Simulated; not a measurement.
# Sc2Al2S2C2, r2SCAN: a self-consistent calculation at fixed positions

Program: an electronic-structure code (development build), plane waves with its own PAW datasets. The cell is a known structure type with other elements put in, at an estimated volume. It was generated, and needn't be a real material.

## Input

Lengths are in Å, energies in eV and positions fractional. Keys for the starting density, mixing and convergence are left out.

```yaml
crystal:
  lattice:
    - [1.774727, 3.073911, 0.0]
    - [-1.774727, 3.073911, 0.0]
    - [0.0, -2.049274, 10.930337]
  atoms:
    - { symbol: Sc, position: [0.0, 0.0, 0.0] }
    - { symbol: Sc, position: [0.5, 0.5, 0.5] }
    - { symbol: Al, position: [0.73919, 0.73919, 0.21757] }
    - { symbol: Al, position: [0.26081, 0.26081, 0.78243] }
    - { symbol: S, position: [0.19972, 0.19972, 0.59916] }
    - { symbol: S, position: [0.80028, 0.80028, 0.40084] }
    - { symbol: C, position: [0.61816, 0.61816, 0.85448] }
    - { symbol: C, position: [0.38184, 0.38184, 0.14552] }
kpoints:
  mp_grid: { grid: [6, 6, 2], shift: [0.0, 0.0, 0.5] }
magnetization:
  spin_polarized: false
scf:
  occupations: { method: gaussian, width: 0.0139 }
  lower_state_search: "off"
hamiltonian:
  pseudopotentials: { kind: paw }
  xc: r2scan
basis:
  ecutwfc: 500
```

## Result

- Free energy: -7681.1474 eV per cell, -960.1434 eV per atom (its zero depends on the PAW datasets)
- Energy extrapolated to zero smearing: -7681.1470 eV per cell
- Valence electrons: 48
- k-points at the start of the run: 21
- Spin: not polarised

Electrons near each atom are the smooth valence density's integral over a sphere (radii in Å: Sc 1.40, Al 1.40, S 1.32, C 1.06). The spheres may overlap, only waves up to 11 Å⁻¹ are summed, and the values aren't ionic charges.

| Atom | Electrons |
|---|---|
| Sc 1 | 9.35 |
| Sc 2 | 10.42 |
| Al 3 | 2.64 |
| Al 4 | 2.64 |
| S 5 | 5.95 |
| S 6 | 5.95 |
| C 7 | 3.65 |
| C 8 | 3.65 |

Long-wave Fourier components of the smooth valence density, as its integral over the cell times exp(-iG·r), in electrons:

| h k l | d, Å | Re | Im |
|---|---|---|---|
| 0 0 1 | 10.930 | -3.31 | 0.00 |
| 0 0 2 | 5.465 | 15.8 | 0.00 |
| 0 0 3 | 3.643 | -4.57 | 0.00 |
| 0 1 0 | 3.061 | -2.20 | 0.00 |
| 1 1 -1 | 3.061 | -2.20 | 0.00 |
| 1 0 0 | 3.061 | -2.20 | 0.00 |
| 1 1 0 | 3.021 | 7.66 | 0.00 |
| 0 1 -1 | 3.021 | 7.66 | 0.00 |
| 1 0 -1 | 3.021 | 7.66 | 0.00 |
| 1 1 -2 | 2.878 | 9.81 | 0.00 |
| 0 1 1 | 2.878 | 9.81 | 0.00 |
| 1 0 1 | 2.878 | 9.81 | 0.00 |
| 1 1 1 | 2.783 | 8.31 | 0.00 |
| 0 1 -2 | 2.783 | 8.31 | 0.00 |

This state isn't known to be the ground state.
